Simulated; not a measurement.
# Mg2Sn2Ni4, PBE: a self-consistent calculation at fixed positions

Program: an electronic-structure code (development build), plane waves with its own PAW datasets. The cell is strained, with displaced atoms. It was generated, and needn't be a real material.

## Input

Lengths are in Å, energies in eV and positions fractional. Keys for the starting density, mixing and convergence are left out.

```yaml
crystal:
  lattice:
    - [-3.012982, 0.06556, 3.066613]
    - [3.010625, -0.075594, 3.064256]
    - [-0.141154, 5.911353, -0.010034]
  atoms:
    - { symbol: Mg, position: [0.049629, 0.004785, 0.477634] }
    - { symbol: Mg, position: [0.489704, 0.489963, 0.978206] }
    - { symbol: Sn, position: [0.999737, 0.972891, 0.037436] }
    - { symbol: Sn, position: [0.494174, 0.509432, 0.516573] }
    - { symbol: Ni, position: [0.053171, 0.504421, 0.252735] }
    - { symbol: Ni, position: [0.489841, 0.959593, 0.757094] }
    - { symbol: Ni, position: [0.952968, 0.471815, 0.788502] }
    - { symbol: Ni, position: [0.478269, 0.978096, 0.240048] }
kpoints:
  mp_grid: { grid: [4, 4, 3], shift: [0.5, 0.5, 0.5] }
magnetization:
  spin_polarized: false
scf:
  occupations: { method: fermi_dirac }
  lower_state_search: "off"
hamiltonian:
  pseudopotentials: { kind: paw }
  xc: pbe
basis:
  ecutwfc: 420
```

## Result

- Free energy: -39255.1907 eV per cell, -4906.8988 eV per atom (its zero depends on the PAW datasets)
- Energy extrapolated to zero smearing: -39255.1399 eV per cell
- Valence electrons: 120
- k-points at the start of the run: 24
- Spin: not polarised

Electrons near each atom are the smooth valence density's integral over a sphere (radii in Å: Mg 1.40, Sn 1.40, Ni 1.38). The spheres may overlap, only waves up to 11 Å⁻¹ are summed, and the values aren't ionic charges.

| Atom | Electrons |
|---|---|
| Mg 1 | 9.49 |
| Mg 2 | 9.63 |
| Sn 3 | 12.75 |
| Sn 4 | 12.60 |
| Ni 5 | 17.94 |
| Ni 6 | 17.83 |
| Ni 7 | 17.78 |
| Ni 8 | 17.94 |

Long-wave Fourier components of the smooth valence density, as its integral over the cell times exp(-iG·r), in electrons:

| h k l | d, Å | Re | Im |
|---|---|---|---|
| 0 0 1 | 5.906 | 5.25 | -2.04 |
| 1 0 0 | 4.297 | -1.76 | -7.14 |
| 0 1 0 | 4.293 | -0.53 | 5.39 |
| 0 1 -1 | 3.534 | -0.30 | 5.30 |
| 1 0 1 | 3.528 | -5.25 | -2.41 |
| 1 0 -1 | 3.424 | 15.0 | 8.56 |
| 0 1 1 | 3.414 | 2.63 | -4.41 |
| 1 1 0 | 3.065 | -21.2 | -9.78 |
| 1 -1 0 | 3.009 | -23.6 | 2.53 |
| 0 0 2 | 2.953 | -23.9 | 4.87 |
| 1 -1 1 | 2.734 | -1.88 | -1.21 |
| 1 1 -1 | 2.725 | -14.6 | 2.48 |
| 1 1 1 | 2.717 | 7.01 | 2.79 |
| 1 -1 -1 | 2.631 | -6.42 | 0.49 |

This state isn't known to be the ground state.
